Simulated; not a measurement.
# N8C4Pb4, r2SCAN: a self-consistent calculation at fixed positions

Program: an electronic-structure code (development build), plane waves with its own PAW datasets. The cell matches entry 2310547 of the Crystallography Open Database, at 0.998 times its volume per atom.

## Input

Lengths are in Å, energies in eV and positions fractional. Keys for the starting density, mixing and convergence are left out.

```yaml
crystal:
  lattice:
    - [5.54903638, 0.0, 0.0]
    - [0.0, 11.72362594, 0.0]
    - [0.0, 0.0, 3.86423981]
  atoms:
    - { symbol: "N", position: [0.43, 0.144, 0.475] }
    - { symbol: "N", position: [0.57, 0.856, 0.975] }
    - { symbol: "N", position: [0.07, 0.644, 0.975] }
    - { symbol: "N", position: [0.93, 0.356, 0.475] }
    - { symbol: C, position: [0.62, 0.102, 0.46] }
    - { symbol: C, position: [0.38, 0.898, 0.96] }
    - { symbol: C, position: [0.88, 0.602, 0.96] }
    - { symbol: C, position: [0.12, 0.398, 0.46] }
    - { symbol: Pb, position: [0.1071, 0.1359, 0.0] }
    - { symbol: Pb, position: [0.8929, 0.8641, 0.5] }
    - { symbol: Pb, position: [0.3929, 0.6359, 0.5] }
    - { symbol: Pb, position: [0.6071, 0.3641, 0.0] }
    - { symbol: "N", position: [0.826, 0.059, 0.45] }
    - { symbol: "N", position: [0.174, 0.941, 0.95] }
    - { symbol: "N", position: [0.674, 0.559, 0.95] }
    - { symbol: "N", position: [0.326, 0.441, 0.45] }
kpoints:
  mp_grid: { grid: [3, 2, 5], shift: [0.0, 0.5, 0.0] }
magnetization:
  spin_polarized: false
scf:
  occupations: { method: fermi_dirac, width: 0.0423 }
  lower_state_search: "off"
hamiltonian:
  pseudopotentials: { kind: paw }
  xc: r2scan
basis:
  ecutwfc: 500
```

## Result

- Free energy: -51767.1994 eV per cell, -3235.4500 eV per atom (its zero depends on the PAW datasets)
- Energy extrapolated to zero smearing: -51767.1994 eV per cell
- Valence electrons: 112
- k-points at the start of the run: 6
- Spin: not polarised

Electrons near each atom are the smooth valence density's integral over a sphere (radii in Å: N 1.02, C 1.06, Pb 1.40). The spheres may overlap, only waves up to 11 Å⁻¹ are summed, and the values aren't ionic charges.

| Atom | Electrons |
|---|---|
| N 1 | 5.42 |
| N 2 | 5.42 |
| N 3 | 5.42 |
| N 4 | 5.42 |
| C 5 | 5.40 |
| C 6 | 5.40 |
| C 7 | 5.40 |
| C 8 | 5.40 |
| Pb 9 | 11.86 |
| Pb 10 | 11.86 |
| Pb 11 | 11.86 |
| Pb 12 | 11.86 |
| N 13 | 5.33 |
| N 14 | 5.33 |
| N 15 | 5.33 |
| N 16 | 5.33 |

Long-wave Fourier components of the smooth valence density, as its integral over the cell times exp(-iG·r), in electrons:

| h k l | d, Å | Re | Im |
|---|---|---|---|
| 0 2 0 | 5.862 | 6.64 | 0.00 |
| 1 1 0 | 5.016 | 12.5 | 0.00 |
| 1 -1 0 | 5.016 | 12.5 | 0.00 |
| 1 2 0 | 4.030 | -13.2 | 0.00 |
| 1 -2 0 | 4.030 | 13.2 | 0.00 |
| 0 1 1 | 3.670 | -5.17 | -3.02 |
| 0 1 -1 | 3.670 | 5.17 | -3.02 |
| 1 3 0 | 3.195 | -3.59 | 0.00 |
| 1 -3 0 | 3.195 | -3.59 | 0.00 |
| 1 1 1 | 3.061 | 4.27 | -24.5 |
| 1 1 -1 | 3.061 | -4.27 | -24.5 |
| 1 -1 1 | 3.061 | 4.27 | -24.5 |
| 1 -1 -1 | 3.061 | -4.27 | -24.5 |
| 0 4 0 | 2.931 | -45.6 | 0.00 |

This state isn't known to be the ground state.
